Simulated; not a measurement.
# Pt3Ho3Ge3, PBE: a self-consistent calculation at fixed positions

Program: an electronic-structure code (development build), plane waves with its own PAW datasets. The cell is a known structure type with other elements put in, then strained and with its atoms displaced. It was generated, and needn't be a real material.

## Input

Lengths are in Å, energies in eV and positions fractional. Keys for the starting density, mixing and convergence are left out.

```yaml
crystal:
  lattice:
    - [7.037337, 0.005857, -0.012914]
    - [-3.513596, 6.038128, 0.073865]
    - [-0.006904, 0.041615, 3.724158]
  atoms:
    - { symbol: Pt, position: [0.355764, 0.691195, 0.982547] }
    - { symbol: Pt, position: [0.670162, 0.331654, 0.986655] }
    - { symbol: Ho, position: [0.573402, 0.964443, 0.493498] }
    - { symbol: Ho, position: [0.375599, 0.427742, 0.521776] }
    - { symbol: Ho, position: [0.990792, 0.603155, 0.456578] }
    - { symbol: Pt, position: [0.917988, 0.957282, 0.429299] }
    - { symbol: Ge, position: [0.257894, 0.047904, 0.930427] }
    - { symbol: Ge, position: [0.692627, 0.703516, 0.045845] }
    - { symbol: Ge, position: [0.032899, 0.297234, 0.009845] }
kpoints:
  mp_grid: { grid: [3, 3, 5], shift: [0.5, 0.0, 0.5] }
magnetization:
  spin_polarized: false
scf:
  occupations: { method: fermi_dirac }
  lower_state_search: "off"
hamiltonian:
  pseudopotentials: { kind: paw }
  xc: pbe
basis:
  ecutwfc: 420
```

## Result

- Free energy: -84409.3931 eV per cell, -9378.8215 eV per atom (its zero depends on the PAW datasets)
- Energy extrapolated to zero smearing: -84408.4803 eV per cell
- Valence electrons: 159
- k-points at the start of the run: 23
- Spin: not polarised

Electrons near each atom are the smooth valence density's integral over a sphere (radii in Å: Pt 1.40, Ho 1.40, Ge 1.40). The spheres may overlap, only waves up to 11 Å⁻¹ are summed, and the values aren't ionic charges.

| Atom | Electrons |
|---|---|
| Pt 1 | 17.54 |
| Pt 2 | 17.18 |
| Ho 3 | 19.50 |
| Ho 4 | 19.36 |
| Ho 5 | 19.18 |
| Pt 6 | 17.35 |
| Ge 7 | 12.95 |
| Ge 8 | 13.70 |
| Ge 9 | 13.16 |

Long-wave Fourier components of the smooth valence density, as its integral over the cell times exp(-iG·r), in electrons:

| h k l | d, Å | Re | Im |
|---|---|---|---|
| 1 0 0 | 6.085 | -7.62 | 2.12 |
| 1 -1 0 | 6.076 | 2.54 | 10.9 |
| 0 1 0 | 6.040 | -6.86 | 8.55 |
| 0 0 1 | 3.723 | -0.84 | -4.90 |
| 2 -1 0 | 3.519 | 8.80 | -13.4 |
| 1 1 0 | 3.498 | -6.27 | 5.59 |
| 1 -2 0 | 3.492 | 9.40 | 6.46 |
| 0 1 1 | 3.202 | 0.56 | -10.3 |
| 1 -1 -1 | 3.195 | -6.10 | -2.78 |
| 1 0 1 | 3.188 | 4.64 | -13.4 |
| 1 0 -1 | 3.165 | -17.7 | 6.62 |
| 1 -1 1 | 3.155 | 0.25 | -7.67 |
| 0 1 -1 | 3.138 | -14.6 | -10.4 |
| 2 0 0 | 3.043 | 11.0 | 5.88 |

This state isn't known to be the ground state.
